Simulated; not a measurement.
# Sr2SnGeH2Ga2, r2SCAN: a self-consistent calculation at fixed positions

Program: an electronic-structure code (development build), plane waves with its own PAW datasets. The cell is a crystal's, with a point defect. It was generated, and needn't be a real material.

## Input

Lengths are in Å, energies in eV and positions fractional. Keys for the starting density, mixing and convergence are left out.

```yaml
crystal:
  lattice:
    - [4.567095, 0.010773, -5.42986]
    - [-2.224679, 3.8323, 0.04278]
    - [4.340926, -0.005401, 5.23455]
  atoms:
    - { symbol: Sr, position: [0.99746, 0.997113, 0.001489] }
    - { symbol: Sr, position: [0.501084, 0.994956, 0.503962] }
    - { symbol: Sn, position: [0.432628, 0.655096, 0.881994] }
    - { symbol: Ge, position: [0.943408, 0.674591, 0.393359] }
    - { symbol: H, position: [0.366025, 0.326686, 0.301748] }
    - { symbol: H, position: [0.861933, 0.324814, 0.803825] }
    - { symbol: Ga, position: [0.035603, 0.333795, 0.635963] }
    - { symbol: Ga, position: [0.524382, 0.321599, 0.13431] }
kpoints:
  mp_grid: { grid: [3, 5, 3], shift: [0.0, 0.5, 0.5] }
magnetization:
  spin_polarized: false
scf:
  occupations: { method: fermi_dirac }
  lower_state_search: "off"
hamiltonian:
  pseudopotentials: { kind: paw }
  xc: r2scan
total_charge: 1
basis:
  ecutwfc: 500
```

## Result

- Free energy: -25075.2771 eV per cell, -3134.4096 eV per atom (its zero depends on the PAW datasets)
- Energy extrapolated to zero smearing: -25075.2257 eV per cell
- Valence electrons: 75
- k-points at the start of the run: 23
- Spin: not polarised

Electrons near each atom are the smooth valence density's integral over a sphere (radii in Å: Sr 1.40, Sn 1.40, Ge 1.40, H 0.66, Ga 1.40). The spheres may overlap, only waves up to 11 Å⁻¹ are summed, and the values aren't ionic charges.

| Atom | Electrons |
|---|---|
| Sr 1 | 7.93 |
| Sr 2 | 7.93 |
| Sn 3 | 12.30 |
| Ge 4 | 12.69 |
| H 5 | 0.66 |
| H 6 | 0.64 |
| Ga 7 | 11.98 |
| Ga 8 | 11.99 |

Long-wave Fourier components of the smooth valence density, as its integral over the cell times exp(-iG·r), in electrons:

| h k l | d, Å | Re | Im |
|---|---|---|---|
| 1 0 0 | 6.361 | 0.63 | -1.17 |
| 0 0 1 | 6.131 | -0.90 | 0.51 |
| 1 0 -1 | 5.328 | -24.1 | -6.86 |
| 1 -1 0 | 4.119 | 0.37 | -0.91 |
| 0 1 -1 | 4.064 | -0.07 | -0.90 |
| 1 0 1 | 3.851 | -9.06 | 0.39 |
| 1 -1 1 | 3.848 | -11.0 | -1.57 |
| 0 1 0 | 3.834 | -9.18 | -1.26 |
| 2 0 -1 | 3.275 | -2.01 | 1.80 |
| 2 0 0 | 3.180 | 40.2 | 7.58 |
| 1 0 -2 | 3.179 | 1.83 | -0.93 |
| 2 -1 0 | 3.174 | 10.9 | -0.49 |
| 1 1 -1 | 3.116 | 9.11 | -0.21 |
| 1 -1 -1 | 3.107 | 39.9 | 5.86 |

This state isn't known to be the ground state.
